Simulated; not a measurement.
# SiF4Ga2B2O6, PBE: a self-consistent calculation at fixed positions

Program: an electronic-structure code (development build), plane waves with its own PAW datasets. The cell is a stack of two films. It was generated, and needn't be a real material.

## Input

Lengths are in Å, energies in eV and positions fractional. Keys for the starting density, mixing and convergence are left out.

```yaml
crystal:
  lattice:
    - [4.570945, 0.015761, 0.004609]
    - [-1.915459, -4.614525, 0.001223]
    - [0.007919, -0.00535, 7.859602]
  atoms:
    - { symbol: Si, position: [0.084741, 0.30401, 0.083825] }
    - { symbol: F, position: [0.291958, 0.475421, 0.255314] }
    - { symbol: F, position: [0.795083, 0.974868, 0.383703] }
    - { symbol: F, position: [0.746642, 0.290047, 0.073087] }
    - { symbol: F, position: [0.098818, 0.948975, 0.068704] }
    - { symbol: Ga, position: [0.244001, 0.185142, 0.89734] }
    - { symbol: Ga, position: [0.495995, 0.785863, 0.640647] }
    - { symbol: B, position: [0.182509, 0.112239, 0.526984] }
    - { symbol: B, position: [0.847169, 0.487453, 0.77479] }
    - { symbol: O, position: [0.732266, 0.914838, 0.881775] }
    - { symbol: O, position: [0.304528, 0.052827, 0.659808] }
    - { symbol: O, position: [0.878215, 0.088906, 0.525477] }
    - { symbol: O, position: [0.677692, 0.419959, 0.921283] }
    - { symbol: O, position: [0.768771, 0.562991, 0.622074] }
    - { symbol: O, position: [0.183784, 0.513766, 0.753845] }
kpoints:
  mp_grid: { grid: [4, 4, 3], shift: [0.0, 0.0, 0.0] }
magnetization:
  spin_polarized: false
scf:
  occupations: { method: fermi_dirac }
  lower_state_search: "off"
hamiltonian:
  pseudopotentials: { kind: paw }
  xc: pbe
basis:
  ecutwfc: 420
```

## Result

- Free energy: -15132.2042 eV per cell, -1008.8136 eV per atom (its zero depends on the PAW datasets)
- Energy extrapolated to zero smearing: -15132.1088 eV per cell
- Valence electrons: 100
- k-points at the start of the run: 26
- Spin: not polarised

Electrons near each atom are the smooth valence density's integral over a sphere (radii in Å: Si 1.40, F 0.96, Ga 1.40, B 1.15, O 0.95). The spheres may overlap, only waves up to 11 Å⁻¹ are summed, and the values aren't ionic charges.

| Atom | Electrons |
|---|---|
| Si 1 | 6.78 |
| F 2 | 6.73 |
| F 3 | 7.07 |
| F 4 | 7.03 |
| F 5 | 6.84 |
| Ga 6 | 13.65 |
| Ga 7 | 13.00 |
| B 8 | 4.84 |
| B 9 | 5.12 |
| O 10 | 5.54 |
| O 11 | 6.02 |
| O 12 | 6.33 |
| O 13 | 6.04 |
| O 14 | 5.88 |
| O 15 | 5.88 |

Long-wave Fourier components of the smooth valence density, as its integral over the cell times exp(-iG·r), in electrons:

| h k l | d, Å | Re | Im |
|---|---|---|---|
| 0 0 1 | 7.860 | 6.23 | 23.2 |
| 0 1 0 | 4.608 | 8.76 | -8.61 |
| 1 0 0 | 4.216 | 0.08 | -0.62 |
| 0 1 1 | 3.978 | -9.75 | -15.8 |
| 0 1 -1 | 3.973 | 0.71 | -16.9 |
| 1 -1 0 | 3.966 | 12.8 | 9.16 |
| 0 0 2 | 3.930 | 4.70 | -6.33 |
| 1 0 1 | 3.719 | 7.84 | -14.0 |
| 1 0 -1 | 3.711 | 2.30 | 2.58 |
| 1 -1 1 | 3.542 | 7.52 | -15.8 |
| 1 -1 -1 | 3.539 | -1.13 | -15.4 |
| 0 1 2 | 2.992 | 26.1 | -6.82 |
| 0 1 -2 | 2.988 | 3.72 | -11.8 |
| 1 0 2 | 2.878 | 5.86 | 17.7 |

This state isn't known to be the ground state.
